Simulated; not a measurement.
# ZnCl2, PBEsol: a self-consistent calculation at fixed positions

Program: an electronic-structure code (development build), plane waves with its own PAW datasets. The cell is a known structure type with other elements put in, then strained and with its atoms displaced. It was generated, and needn't be a real material.

## Input

Lengths are in Å, energies in eV and positions fractional. Keys for the starting density, mixing and convergence are left out.

```yaml
crystal:
  lattice:
    - [0.018966, 3.145256, 3.150214]
    - [3.240712, 0.046191, 3.122989]
    - [3.14185, 3.019169, 0.145053]
  atoms:
    - { symbol: Zn, position: [0.013553, 0.006605, 0.980839] }
    - { symbol: Cl, position: [0.232123, 0.261139, 0.247566] }
    - { symbol: Cl, position: [0.751012, 0.732801, 0.759647] }
kpoints:
  mp_grid: { grid: [5, 5, 5], shift: [0.0, 0.5, 0.0] }
magnetization:
  spin_polarized: false
scf:
  occupations: { method: gaussian, width: 0.0195 }
  lower_state_search: "off"
hamiltonian:
  pseudopotentials: { kind: paw }
  xc: pbesol
basis:
  ecutwfc: 420
```

## Result

- Free energy: -5404.4409 eV per cell, -1801.4803 eV per atom (its zero depends on the PAW datasets)
- Energy extrapolated to zero smearing: -5404.4409 eV per cell
- Valence electrons: 26
- k-points at the start of the run: 63
- Spin: not polarised

Electrons near each atom are the smooth valence density's integral over a sphere (radii in Å: Zn 1.40, Cl 1.28). The spheres may overlap, only waves up to 11 Å⁻¹ are summed, and the values aren't ionic charges.

| Atom | Electrons |
|---|---|
| Zn 1 | 10.82 |
| Cl 2 | 6.20 |
| Cl 3 | 6.19 |

Long-wave Fourier components of the smooth valence density, as its integral over the cell times exp(-iG·r), in electrons:

| h k l | d, Å | Re | Im |
|---|---|---|---|
| 1 1 1 | 3.661 | 9.08 | -0.06 |
| 1 0 0 | 3.632 | 9.60 | -0.74 |
| 0 1 0 | 3.583 | 8.28 | -0.39 |
| 0 0 1 | 3.436 | 9.12 | 1.06 |
| 0 1 1 | 3.179 | 0.97 | 0.71 |
| 1 1 0 | 3.059 | 1.17 | -1.61 |
| 1 0 1 | 3.055 | 1.25 | 0.08 |
| 1 2 1 | 2.248 | 11.0 | -0.07 |
| 1 -1 0 | 2.233 | 10.8 | -0.18 |
| 2 1 1 | 2.226 | 10.8 | -0.25 |
| 1 1 2 | 2.173 | 10.4 | 0.88 |
| 1 0 -1 | 2.163 | 10.2 | -1.14 |
| 0 1 -1 | 2.102 | 9.86 | -0.95 |
| 0 2 1 | 1.928 | 6.57 | 0.24 |

This state isn't known to be the ground state.
